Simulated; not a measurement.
# SmAu2Si2, r2SCAN +U with spin-orbit coupling: a self-consistent calculation at fixed positions

Program: an electronic-structure code (development build), plane waves with its own PAW datasets. The cell is a known structure type with other elements put in, then strained and with its atoms displaced. It was generated, and needn't be a real material.

## Input

Lengths are in Å, energies in eV and positions fractional. Keys for the starting density, mixing and convergence are left out.

```yaml
crystal:
  lattice:
    - [0.015931, 4.160137, -0.007608]
    - [4.181605, 0.015931, 0.026575]
    - [2.066931, 2.097149, -5.058622]
  atoms:
    - { symbol: Sm, position: [0.045589, 0.019767, 0.007619] }
    - { symbol: Au, position: [0.757542, 0.261338, 0.483718] }
    - { symbol: Au, position: [0.26767, 0.773049, 0.484691] }
    - { symbol: Si, position: [0.35162, 0.402962, 0.273697] }
    - { symbol: Si, position: [0.608796, 0.627051, 0.719618] }
kpoints:
  mp_grid: { grid: [5, 5, 4], shift: [0.5, 0.5, 0.5] }
magnetization:
  noncollinear: true
  spin_orbit: true
scf:
  occupations: { method: fermi_dirac }
hamiltonian:
  pseudopotentials: { kind: paw_fr }
  xc: r2scan
  hubbard:
    projectors: all-electron-ortho-atomic
    sites: [{ species: Sm, l: f, u_eff: 1.28 }]
basis:
  ecutwfc: 500
```

## Result

- Free energy: -35791.8468 eV per cell, -7158.3694 eV per atom (its zero depends on the PAW datasets)
- Energy extrapolated to zero smearing: -35791.7837 eV per cell
- Valence electrons: 62
- k-points at the start of the run: 50
- Spin: spinor wavefunctions, with every site's spin moment under 0.01 μB

Electrons near each atom are the smooth valence density's integral over a sphere (radii in Å: Sm 1.40, Au 1.40, Si 1.40). The spheres may overlap, only waves up to 11 Å⁻¹ are summed, and the values aren't ionic charges.

| Atom | Electrons |
|---|---|
| Sm 1 | 13.76 |
| Au 2 | 18.41 |
| Au 3 | 18.44 |
| Si 4 | 4.07 |
| Si 5 | 3.89 |

Eigenvalues of the Hubbard occupation matrices (spin and orbital together):

- Sm 1 4f: 0.01 0.01 0.01 0.01 0.01 0.01 0.01 0.01 0.91 0.91 0.93 0.93 0.94 0.94

Long-wave Fourier components of the smooth valence density, as its integral over the cell times exp(-iG·r), in electrons:

| h k l | d, Å | Re | Im |
|---|---|---|---|
| 0 0 1 | 5.068 | -19.9 | -3.77 |
| 0 1 0 | 3.883 | 8.80 | -1.18 |
| 1 0 1 | 3.853 | 8.86 | -3.86 |
| 0 1 1 | 3.848 | 7.52 | -1.69 |
| 1 0 0 | 3.844 | 6.79 | -3.31 |
| 1 1 1 | 2.960 | -13.4 | -1.63 |
| 1 -1 0 | 2.938 | -12.7 | -1.56 |
| 0 1 -1 | 2.644 | 7.95 | -0.55 |
| 1 0 2 | 2.627 | 7.38 | -2.72 |
| 1 0 -1 | 2.618 | 8.95 | -1.76 |
| 0 1 2 | 2.612 | 9.36 | -1.63 |
| 1 1 0 | 2.563 | 26.4 | -6.62 |
| 1 -1 1 | 2.554 | 26.8 | 0.98 |
| 1 1 2 | 2.549 | 25.6 | -3.35 |

A later search on this cell and these settings reached a state 974 meV per atom lower, so the state above isn't the ground state. An open f shell has many self-consistent states, and a run often ends in a higher one.
